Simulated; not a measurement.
# Ni3SmB2, PBE: a self-consistent calculation at fixed positions

Program: an electronic-structure code (development build), plane waves with its own PAW datasets. The cell is a known structure type with other elements put in, then strained and with its atoms displaced. It was generated, and needn't be a real material.

## Input

Lengths are in Å, energies in eV and positions fractional. Keys for the starting density, mixing and convergence are left out.

```yaml
crystal:
  lattice:
    - [4.957825, -0.045889, 0.029861]
    - [-2.518654, 4.484188, -0.066956]
    - [0.017502, -0.03521, 3.087586]
  atoms:
    - { symbol: Ni, position: [0.509627, 0.007219, 0.521456] }
    - { symbol: Ni, position: [0.520833, 0.474493, 0.50801] }
    - { symbol: Ni, position: [0.999412, 0.50613, 0.481732] }
    - { symbol: Sm, position: [0.984702, 0.979744, 0.992711] }
    - { symbol: B, position: [0.320046, 0.659518, 0.016744] }
    - { symbol: B, position: [0.645909, 0.340432, 0.995614] }
kpoints:
  mp_grid: { grid: [4, 4, 6], shift: [0.5, 0.0, 0.5] }
magnetization:
  spin_polarized: false
scf:
  occupations: { method: fermi_dirac }
  lower_state_search: "off"
hamiltonian:
  pseudopotentials: { kind: paw }
  xc: pbe
basis:
  ecutwfc: 420
```

## Result

- Free energy: -26072.9556 eV per cell, -4345.4926 eV per atom (its zero depends on the PAW datasets)
- Energy extrapolated to zero smearing: -26072.5647 eV per cell
- Valence electrons: 76
- k-points at the start of the run: 48
- Spin: not polarised

Electrons near each atom are the smooth valence density's integral over a sphere (radii in Å: Ni 1.38, Sm 1.40, B 1.15). The spheres may overlap, only waves up to 11 Å⁻¹ are summed, and the values aren't ionic charges.

| Atom | Electrons |
|---|---|
| Ni 1 | 18.14 |
| Ni 2 | 18.41 |
| Ni 3 | 18.28 |
| Sm 4 | 13.89 |
| B 5 | 2.81 |
| B 6 | 3.12 |

Long-wave Fourier components of the smooth valence density, as its integral over the cell times exp(-iG·r), in electrons:

| h k l | d, Å | Re | Im |
|---|---|---|---|
| 0 1 0 | 4.460 | -6.14 | -1.12 |
| 1 -1 0 | 4.366 | -6.49 | -5.50 |
| 1 0 0 | 4.300 | -6.09 | 3.91 |
| 0 0 1 | 3.087 | -29.3 | 1.26 |
| 1 -2 0 | 2.570 | -2.16 | 5.22 |
| 0 1 -1 | 2.566 | 18.2 | 0.09 |
| 1 -1 1 | 2.546 | 19.4 | 4.32 |
| 1 1 0 | 2.530 | -3.50 | 3.92 |
| 0 1 1 | 2.511 | 18.5 | 5.78 |
| 1 0 -1 | 2.509 | 18.5 | 1.56 |
| 1 0 1 | 2.506 | 17.9 | -5.17 |
| 1 -1 -1 | 2.496 | 18.6 | 2.82 |
| 2 -1 0 | 2.478 | -2.47 | 4.46 |
| 0 2 0 | 2.230 | 38.6 | 3.23 |

This state isn't known to be the ground state.
